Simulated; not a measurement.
# K2Te7FeGd2, a composed functional: a self-consistent calculation at fixed positions

Program: an electronic-structure code (development build), plane waves with its own PAW datasets. The cell is a crystal's, with a point defect. It was generated, and needn't be a real material.

## Input

Lengths are in Å, energies in eV and positions fractional. Keys for the starting density, mixing and convergence are left out.

```yaml
crystal:
  lattice:
    - [6.428883, -0.001773, -0.142414]
    - [-0.001773, 6.420805, 0.198588]
    - [-0.180554, 0.251772, 8.480105]
  atoms:
    - { symbol: K, position: [0.225095, 0.245723, 0.000657] }
    - { symbol: K, position: [0.744562, 0.763775, 0.010266] }
    - { symbol: Te, position: [0.592036, 0.096495, 0.292046] }
    - { symbol: Fe, position: [0.394113, 0.609499, 0.30216] }
    - { symbol: Te, position: [0.895771, 0.387619, 0.290518] }
    - { symbol: Te, position: [0.096087, 0.893023, 0.297581] }
    - { symbol: Te, position: [0.626129, 0.385396, 0.708326] }
    - { symbol: Te, position: [0.387054, 0.898115, 0.699363] }
    - { symbol: Te, position: [0.900139, 0.098114, 0.708533] }
    - { symbol: Te, position: [0.107063, 0.587659, 0.709895] }
    - { symbol: Gd, position: [0.249921, 0.23444, 0.489888] }
    - { symbol: Gd, position: [0.758003, 0.751153, 0.495869] }
kpoints:
  mp_grid: { grid: [3, 3, 2], shift: [0.5, 0.0, 0.0] }
magnetization:
  spin_polarized: false
scf:
  occupations: { method: fermi_dirac, width: 0.1017 }
hamiltonian:
  pseudopotentials: { kind: paw }
  xc: { exchange: r2scan, correlation: pbe }
basis:
  ecutwfc: 500
```

## Result

- Free energy: -75210.9055 eV per cell, -6267.5755 eV per atom (its zero depends on the PAW datasets)
- Energy extrapolated to zero smearing: -75210.7123 eV per cell
- Valence electrons: 182
- k-points at the start of the run: 10
- Spin: not polarised

Electrons near each atom are the smooth valence density's integral over a sphere (radii in Å: K 1.40, Te 1.40, Fe 1.40, Gd 1.40). The spheres may overlap, only waves up to 11 Å⁻¹ are summed, and the values aren't ionic charges.

| Atom | Electrons |
|---|---|
| K 1 | 7.87 |
| K 2 | 7.86 |
| Te 3 | 14.25 |
| Fe 4 | 15.15 |
| Te 5 | 14.24 |
| Te 6 | 14.28 |
| Te 7 | 14.26 |
| Te 8 | 14.26 |
| Te 9 | 14.31 |
| Te 10 | 14.23 |
| Gd 11 | 16.00 |
| Gd 12 | 15.97 |

Long-wave Fourier components of the smooth valence density, as its integral over the cell times exp(-iG·r), in electrons:

| h k l | d, Å | Re | Im |
|---|---|---|---|
| 0 0 1 | 8.462 | -49.6 | -2.24 |
| 1 0 0 | 6.424 | 3.00 | -0.49 |
| 0 1 0 | 6.412 | 3.22 | -0.56 |
| 0 1 1 | 5.266 | 1.08 | -1.80 |
| 1 0 -1 | 5.227 | 2.25 | -0.95 |
| 1 0 1 | 5.013 | -0.29 | 4.03 |
| 0 1 -1 | 4.968 | -3.51 | -0.97 |
| 1 1 0 | 4.542 | -4.34 | -2.73 |
| 1 -1 0 | 4.535 | 2.52 | 1.35 |
| 0 0 2 | 4.231 | -42.6 | 3.52 |
| 1 -1 -1 | 4.125 | -5.53 | 5.43 |
| 1 1 1 | 4.022 | 3.98 | 1.48 |
| 1 1 -1 | 3.982 | 2.56 | -0.16 |
| 1 -1 1 | 3.880 | -2.34 | -0.39 |

This state isn't known to be the ground state.
